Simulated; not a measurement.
# Ca3GeN, PBE: a self-consistent calculation at fixed positions

Program: an electronic-structure code (development build), plane waves with its own PAW datasets. The cell is a known structure type with other elements put in, then strained and with its atoms displaced. It was generated, and needn't be a real material.

## Input

Lengths are in Å, energies in eV and positions fractional. Keys for the starting density, mixing and convergence are left out.

```yaml
crystal:
  lattice:
    - [4.558381, 0.025255, 0.014082]
    - [0.025255, 4.652713, -0.050836]
    - [0.014082, -0.050836, 4.482212]
  atoms:
    - { symbol: Ca, position: [0.513681, 0.511698, 0.025127] }
    - { symbol: Ca, position: [0.003122, 0.476667, 0.503882] }
    - { symbol: Ca, position: [0.493447, 0.000669, 0.476102] }
    - { symbol: Ge, position: [0.99462, 0.001036, 0.998032] }
    - { symbol: "N", position: [0.495984, 0.499983, 0.508053] }
kpoints:
  mp_grid: { grid: [4, 4, 4], shift: [0.5, 0.5, 0.0] }
magnetization:
  spin_polarized: false
scf:
  occupations: { method: fermi_dirac }
  lower_state_search: "off"
hamiltonian:
  pseudopotentials: { kind: paw }
  xc: pbe
basis:
  ecutwfc: 420
```

## Result

- Free energy: -10132.5163 eV per cell, -2026.5033 eV per atom (its zero depends on the PAW datasets)
- Energy extrapolated to zero smearing: -10132.4609 eV per cell
- Valence electrons: 49
- k-points at the start of the run: 32
- Spin: not polarised

Electrons near each atom are the smooth valence density's integral over a sphere (radii in Å: Ca 1.40, Ge 1.40, N 1.02). The spheres may overlap, only waves up to 11 Å⁻¹ are summed, and the values aren't ionic charges.

| Atom | Electrons |
|---|---|
| Ca 1 | 8.81 |
| Ca 2 | 8.75 |
| Ca 3 | 8.71 |
| Ge 4 | 12.89 |
| N 5 | 4.92 |

Long-wave Fourier components of the smooth valence density, as its integral over the cell times exp(-iG·r), in electrons:

| h k l | d, Å | Re | Im |
|---|---|---|---|
| 0 1 0 | 4.652 | -0.10 | -0.66 |
| 1 0 0 | 4.558 | -0.14 | 0.47 |
| 0 0 1 | 4.481 | -0.14 | -1.72 |
| 1 1 0 | 3.274 | 8.00 | -1.57 |
| 0 1 -1 | 3.264 | 8.00 | 1.44 |
| 1 -1 0 | 3.238 | 8.06 | 1.15 |
| 1 0 1 | 3.206 | 7.98 | 3.19 |
| 0 1 1 | 3.192 | 8.08 | 1.08 |
| 1 0 -1 | 3.185 | 7.86 | -0.59 |
| 1 1 -1 | 2.658 | 20.9 | 0.08 |
| 1 -1 1 | 2.650 | 20.7 | -0.29 |
| 1 1 1 | 2.630 | 20.4 | 0.30 |
| 1 -1 -1 | 2.600 | 20.5 | -0.47 |
| 0 2 0 | 2.326 | 23.8 | 0.49 |

This state isn't known to be the ground state.
